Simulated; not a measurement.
# La2Se2O2Ag2, PBE: a self-consistent calculation at fixed positions

Program: an electronic-structure code (development build), plane waves with its own PAW datasets. The cell is a known structure type with other elements put in, then strained and with its atoms displaced. It was generated, and needn't be a real material.

## Input

Lengths are in Å, energies in eV and positions fractional. Keys for the starting density, mixing and convergence are left out.

```yaml
crystal:
  lattice:
    - [4.175619, -0.011947, 0.013266]
    - [-0.011947, 4.177487, 0.00409]
    - [0.029563, 0.009114, 9.308639]
  atoms:
    - { symbol: La, position: [0.253409, 0.26803, 0.142325] }
    - { symbol: La, position: [0.736512, 0.768147, 0.865181] }
    - { symbol: Se, position: [0.243605, 0.239639, 0.691981] }
    - { symbol: Se, position: [0.741617, 0.750169, 0.304872] }
    - { symbol: O, position: [0.74991, 0.241309, 0.000693] }
    - { symbol: O, position: [0.24952, 0.751244, 0.000549] }
    - { symbol: Ag, position: [0.759745, 0.262502, 0.4895] }
    - { symbol: Ag, position: [0.264329, 0.739926, 0.506319] }
kpoints:
  mp_grid: { grid: [4, 4, 2], shift: [0.5, 0.0, 0.0] }
magnetization:
  spin_polarized: false
scf:
  occupations: { method: fermi_dirac }
  lower_state_search: "off"
hamiltonian:
  pseudopotentials: { kind: paw }
  xc: pbe
basis:
  ecutwfc: 420
```

## Result

- Free energy: -39765.1485 eV per cell, -4970.6436 eV per atom (its zero depends on the PAW datasets)
- Energy extrapolated to zero smearing: -39765.1484 eV per cell
- Valence electrons: 104
- k-points at the start of the run: 16
- Spin: not polarised

Electrons near each atom are the smooth valence density's integral over a sphere (radii in Å: La 1.40, Se 1.40, O 0.95, Ag 1.40). The spheres may overlap, only waves up to 11 Å⁻¹ are summed, and the values aren't ionic charges.

| Atom | Electrons |
|---|---|
| La 1 | 8.17 |
| La 2 | 8.19 |
| Se 3 | 15.05 |
| Se 4 | 15.07 |
| O 5 | 5.65 |
| O 6 | 5.65 |
| Ag 7 | 18.06 |
| Ag 8 | 18.07 |

Long-wave Fourier components of the smooth valence density, as its integral over the cell times exp(-iG·r), in electrons:

| h k l | d, Å | Re | Im |
|---|---|---|---|
| 0 0 1 | 9.309 | -22.5 | -0.91 |
| 0 0 2 | 4.654 | 19.7 | 0.45 |
| 0 1 0 | 4.177 | -0.96 | 0.05 |
| 1 0 0 | 4.176 | -1.25 | 0.01 |
| 1 0 1 | 3.819 | 16.4 | 1.14 |
| 0 1 1 | 3.814 | 15.4 | 2.17 |
| 0 1 -1 | 3.808 | -11.2 | -1.37 |
| 1 0 -1 | 3.801 | -16.2 | -0.30 |
| 1 0 2 | 3.118 | -25.9 | -0.66 |
| 0 1 2 | 3.112 | -22.2 | 0.59 |
| 0 1 -2 | 3.106 | 18.1 | -0.23 |
| 0 0 3 | 3.103 | -4.10 | -0.02 |
| 1 0 -2 | 3.098 | 25.3 | 0.80 |
| 1 -1 0 | 2.962 | -4.62 | 3.35 |

This state isn't known to be the ground state.
